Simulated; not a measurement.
# Ni2Co2Tm, PBE: a self-consistent calculation at fixed positions

Program: an electronic-structure code (development build), plane waves with its own PAW datasets. The cell is a known structure type with other elements put in, then strained and with its atoms displaced. It was generated, and needn't be a real material.

## Input

Lengths are in Å, energies in eV and positions fractional. Keys for the starting density, mixing and convergence are left out.

```yaml
crystal:
  lattice:
    - [0.01601, 3.654127, 0.002766]
    - [3.729662, 0.01601, -0.065654]
    - [1.952778, 1.8317, -4.545837]
  atoms:
    - { symbol: Ni, position: [0.787694, 0.260472, 0.481274] }
    - { symbol: Ni, position: [0.262748, 0.79385, 0.505128] }
    - { symbol: Co, position: [0.350643, 0.367638, 0.261997] }
    - { symbol: Co, position: [0.609292, 0.620786, 0.787291] }
    - { symbol: Tm, position: [0.069469, 0.000623, 0.9626] }
kpoints:
  mp_grid: { grid: [5, 5, 4], shift: [0.5, 0.5, 0.5] }
magnetization:
  spin_polarized: true
scf:
  occupations: { method: fermi_dirac, width: 0.0252 }
hamiltonian:
  pseudopotentials: { kind: paw }
  xc: pbe
basis:
  ecutwfc: 420
```

## Result

- Free energy: -34840.9374 eV per cell, -6968.1875 eV per atom (its zero depends on the PAW datasets)
- Energy extrapolated to zero smearing: -34840.9242 eV per cell
- Valence electrons: 93
- k-points at the start of the run: 50
- Spin: collinear
- Total spin moment of the cell: about 4.8 μB

Electrons near each atom are the smooth valence density's integral over a sphere (radii in Å: Ni 1.38, Co 1.39, Tm 1.40). The spheres may overlap, only waves up to 11 Å⁻¹ are summed, and the values aren't ionic charges. The spin moments are the program's own, from other spheres that don't overlap.

| Atom | Electrons | Spin moment, μB |
|---|---|---|
| Ni 1 | 18.60 | 0.52 |
| Ni 2 | 18.54 | 0.54 |
| Co 3 | 18.07 | 1.25 |
| Co 4 | 17.42 | 1.15 |
| Tm 5 | 21.17 | 1.50 |

Long-wave Fourier components of the smooth valence density, as its integral over the cell times exp(-iG·r), in electrons:

| h k l | d, Å | Re | Im |
|---|---|---|---|
| 0 0 1 | 4.512 | -10.6 | 2.74 |
| 0 1 1 | 3.489 | -9.19 | 7.04 |
| 0 1 0 | 3.403 | 1.10 | -1.24 |
| 1 0 0 | 3.389 | -0.77 | -9.79 |
| 1 0 1 | 3.385 | -4.41 | -2.78 |
| 1 1 1 | 2.621 | 13.1 | 4.38 |
| 1 -1 0 | 2.598 | 11.4 | -4.21 |
| 0 1 2 | 2.382 | 30.2 | 2.10 |
| 1 0 -1 | 2.324 | 20.6 | -3.49 |
| 1 0 2 | 2.321 | 23.4 | -1.68 |
| 0 1 -1 | 2.302 | 25.8 | -0.29 |
| 1 1 2 | 2.290 | 39.3 | -5.74 |
| 1 -1 -1 | 2.277 | 33.8 | -8.36 |
| 0 0 2 | 2.256 | 14.3 | 14.1 |

This state isn't known to be the ground state. An open f shell has many self-consistent states, and a run often ends in a higher one.
